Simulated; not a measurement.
# Br2W4, LDA with spin-orbit coupling: a self-consistent calculation at fixed positions

Program: an electronic-structure code (development build), plane waves with its own PAW datasets. The cell is a known structure type with other elements put in, at an estimated volume. It was generated, and needn't be a real material.

## Input

Lengths are in Å, energies in eV and positions fractional. Keys for the starting density, mixing and convergence are left out.

```yaml
crystal:
  lattice:
    - [0.0, 4.088862, 4.088862]
    - [4.088862, 0.0, 4.088862]
    - [4.088862, 4.088862, 0.0]
  atoms:
    - { symbol: Br, position: [0.0, 0.0, 0.0] }
    - { symbol: Br, position: [0.25, 0.25, 0.25] }
    - { symbol: W, position: [0.625, 0.625, 0.625] }
    - { symbol: W, position: [0.125, 0.625, 0.625] }
    - { symbol: W, position: [0.625, 0.625, 0.125] }
    - { symbol: W, position: [0.625, 0.125, 0.625] }
kpoints:
  mp_grid: { grid: [4, 4, 4], shift: [0.0, 0.0, 0.0] }
magnetization:
  noncollinear: true
  spin_orbit: true
scf:
  occupations: { method: fermi_dirac, width: 0.0332 }
hamiltonian:
  pseudopotentials: { kind: paw_fr }
  xc: lda
basis:
  ecutwfc: 420
```

## Result

- Free energy: -45990.6604 eV per cell, -7665.1101 eV per atom (its zero depends on the PAW datasets)
- Energy extrapolated to zero smearing: -45990.6417 eV per cell
- Valence electrons: 70
- k-points at the start of the run: 8
- Spin: spinor wavefunctions, with every site's spin moment under 0.01 μB

Electrons near each atom are the smooth valence density's integral over a sphere (radii in Å: Br 1.40, W 1.40). The spheres may overlap, only waves up to 11 Å⁻¹ are summed, and the values aren't ionic charges.

| Atom | Electrons |
|---|---|
| Br 1 | 5.85 |
| Br 2 | 5.85 |
| W 3 | 12.15 |
| W 4 | 12.15 |
| W 5 | 12.15 |
| W 6 | 12.15 |

Long-wave Fourier components of the smooth valence density, as its integral over the cell times exp(-iG·r), in electrons:

| h k l | d, Å | Re | Im |
|---|---|---|---|
| 0 0 1 | 4.721 | -10.1 | 10.1 |
| 0 1 0 | 4.721 | -10.1 | 10.1 |
| 1 0 0 | 4.721 | -10.1 | 10.1 |
| 1 1 1 | 4.721 | -10.1 | -10.1 |
| 0 1 -1 | 2.891 | 5.48 | 0.00 |
| 1 0 -1 | 2.891 | 5.48 | 0.00 |
| 1 1 2 | 2.891 | 5.48 | 0.00 |
| 1 2 1 | 2.891 | 5.48 | 0.00 |
| 1 -1 0 | 2.891 | 5.48 | 0.00 |
| 2 1 1 | 2.891 | 5.48 | 0.00 |
| 1 1 -1 | 2.466 | 9.57 | -9.57 |
| 1 2 0 | 2.466 | 9.57 | 9.57 |
| 2 1 0 | 2.466 | 9.57 | 9.57 |
| 2 2 1 | 2.466 | 9.57 | -9.57 |

This state isn't known to be the ground state.
